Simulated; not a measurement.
# NiMn3N, revPBE +U: a self-consistent calculation at fixed positions

Program: an electronic-structure code (development build), plane waves with its own PAW datasets. The cell is strained, with displaced atoms. It was generated, and needn't be a real material.

## Input

Lengths are in Å, energies in eV and positions fractional. Keys for the starting density, mixing and convergence are left out.

```yaml
crystal:
  lattice:
    - [3.945983, 0.012883, 0.023608]
    - [0.012883, 3.917473, -0.005457]
    - [0.023608, -0.005457, 3.924212]
  atoms:
    - { symbol: Ni, position: [0.986409, 0.014129, 0.018947], spin: 0.85 }
    - { symbol: Mn, position: [0.986155, 0.486136, 0.49248], spin: 2.0 }
    - { symbol: Mn, position: [0.505364, 0.996918, 0.525186], spin: 0.0 }
    - { symbol: Mn, position: [0.493789, 0.49903, 0.017077], spin: 2.0 }
    - { symbol: "N", position: [0.464756, 0.535998, 0.507603] }
kpoints:
  mp_grid: { grid: [5, 5, 5], shift: [0.5, 0.5, 0.0] }
magnetization:
  spin_polarized: true
scf:
  occupations: { method: fermi_dirac }
hamiltonian:
  pseudopotentials: { kind: paw }
  xc: revpbe
  hubbard:
    projectors: all-electron-ortho-atomic
    sites:
      - { species: Mn, l: d, u_eff: 1.81 }
      - { species: Ni, l: d, u_eff: 1.43 }
    double_counting: amf
basis:
  ecutwfc: 420
```

## Result

- Free energy: -17935.8983 eV per cell, -3587.1797 eV per atom (its zero depends on the PAW datasets)
- Valence electrons: 68
- Spin: collinear
- Total spin moment of the cell: about 4.7 μB

Electrons near each atom are the smooth valence density's integral over a sphere (radii in Å: Ni 1.38, Mn 1.40, N 1.02). The spheres may overlap, only waves up to 11 Å⁻¹ are summed, and the values aren't ionic charges. The spin moments are the program's own, from other spheres that don't overlap.

| Atom | Electrons | Spin moment, μB |
|---|---|---|
| Ni 1 | 17.47 | 0.45 |
| Mn 2 | 14.76 | 2.61 |
| Mn 3 | 14.88 | -1.40 |
| Mn 4 | 14.75 | 2.67 |
| N 5 | 5.20 | -0.04 |

Long-wave Fourier components of the smooth valence density, as the integral over the cell of the density times exp(-iG·r), in electrons:

| h k l | d, Å | Re | Im |
|---|---|---|---|
| 1 0 0 | 3.946 | -0.62 | 1.41 |
| 0 0 1 | 3.924 | -0.63 | -1.59 |
| 0 1 0 | 3.917 | -0.54 | -1.34 |
| 1 0 1 | 2.799 | 6.22 | -2.42 |
| 1 1 0 | 2.789 | 6.47 | -1.21 |
| 0 1 -1 | 2.776 | 6.47 | -2.68 |
| 1 -1 0 | 2.771 | 5.80 | 4.54 |
| 0 1 1 | 2.768 | 5.95 | 0.11 |
| 1 0 -1 | 2.766 | 5.96 | 2.90 |
| 1 1 1 | 2.280 | 33.9 | -1.40 |
| 1 -1 1 | 2.275 | 34.3 | -2.39 |
| 1 1 -1 | 2.267 | 33.9 | 4.78 |
| 1 -1 -1 | 2.252 | 33.7 | 3.74 |
| 2 0 0 | 1.973 | 34.0 | 4.01 |

This state isn't known to be the ground state.
